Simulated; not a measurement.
# Ga4Cd2S8, r2SCAN: a self-consistent calculation at fixed positions

Program: an electronic-structure code (development build), plane waves with its own PAW datasets. The cell is a slab in vacuum. It was generated, and needn't be a real material.

## Input

Lengths are in Å, energies in eV and positions fractional. Keys for the starting density, mixing and convergence are left out.

```yaml
crystal:
  lattice:
    - [5.49073, 0.0, 0.0]
    - [-0.016981, 5.478392, 0.0]
    - [0.0, 0.0, 25.64316876]
  atoms:
    - { symbol: Ga, position: [0.551035, 0.511974, 0.3314723] }
    - { symbol: Ga, position: [0.030076, 0.906181, 0.52397827] }
    - { symbol: Ga, position: [0.02903, 0.453869, 0.43311994] }
    - { symbol: Ga, position: [0.55624, 0.911764, 0.61937608] }
    - { symbol: Cd, position: [0.029184, 0.96958, 0.33328895] }
    - { symbol: Cd, position: [0.573541, 0.435042, 0.54226995] }
    - { symbol: S, position: [0.82068, 0.658426, 0.47630894] }
    - { symbol: S, position: [0.333592, 0.212323, 0.6677184] }
    - { symbol: S, position: [0.791508, 0.14567, 0.38549776] }
    - { symbol: S, position: [0.278657, 0.695475, 0.59230633] }
    - { symbol: S, position: [0.285729, 0.151343, 0.47074667] }
    - { symbol: S, position: [0.814767, 0.662439, 0.66852771] }
    - { symbol: S, position: [0.325111, 0.685759, 0.39655542] }
    - { symbol: S, position: [0.832015, 0.176059, 0.58586189] }
kpoints:
  mp_grid: { grid: [4, 4, 1], shift: [0.5, 0.5, 0.0] }
magnetization:
  spin_polarized: false
scf:
  occupations: { method: fermi_dirac }
  lower_state_search: "off"
hamiltonian:
  pseudopotentials: { kind: paw }
  xc: r2scan
efield:
  axis: 3
  dipole_correction: true
basis:
  ecutwfc: 500
```

## Result

- Free energy: -38943.8672 eV per cell, -2781.7048 eV per atom (its zero depends on the PAW datasets)
- Energy extrapolated to zero smearing: -38943.7092 eV per cell
- Valence electrons: 140
- k-points at the start of the run: 8
- Spin: not polarised

Electrons near each atom are the smooth valence density's integral over a sphere (radii in Å: Ga 1.40, Cd 1.40, S 1.32). The spheres may overlap, only waves up to 11 Å⁻¹ are summed, and the values aren't ionic charges.

| Atom | Electrons |
|---|---|
| Ga 1 | 11.77 |
| Ga 2 | 12.17 |
| Ga 3 | 12.61 |
| Ga 4 | 12.55 |
| Cd 5 | 18.86 |
| Cd 6 | 18.85 |
| S 7 | 5.78 |
| S 8 | 4.95 |
| S 9 | 5.50 |
| S 10 | 5.47 |
| S 11 | 5.29 |
| S 12 | 4.97 |
| S 13 | 5.36 |
| S 14 | 5.42 |

Long-wave Fourier components of the smooth valence density, as the integral over the cell of the density times exp(-iG·r), in electrons:

| h k l | d, Å | Re | Im |
|---|---|---|---|
| 0 0 1 | 25.643 | -106 | -10.5 |
| 0 0 2 | 12.822 | 34.0 | 5.71 |
| 0 0 3 | 8.548 | 18.3 | 12.6 |
| 0 0 4 | 6.411 | -21.0 | -27.2 |
| 1 0 0 | 5.491 | 3.27 | 7.66 |
| 0 1 0 | 5.478 | -1.68 | 6.50 |
| 1 0 1 | 5.369 | -7.02 | -24.7 |
| 1 0 -1 | 5.369 | 1.51 | 12.8 |
| 0 1 1 | 5.357 | 4.59 | -1.94 |
| 0 1 -1 | 5.357 | 5.82 | -4.97 |
| 0 0 5 | 5.129 | -5.92 | 23.5 |
| 1 0 2 | 5.047 | 10.1 | 29.2 |
| 1 0 -2 | 5.047 | -5.30 | -24.8 |
| 0 1 2 | 5.038 | -9.81 | -8.05 |

This state isn't known to be the ground state.
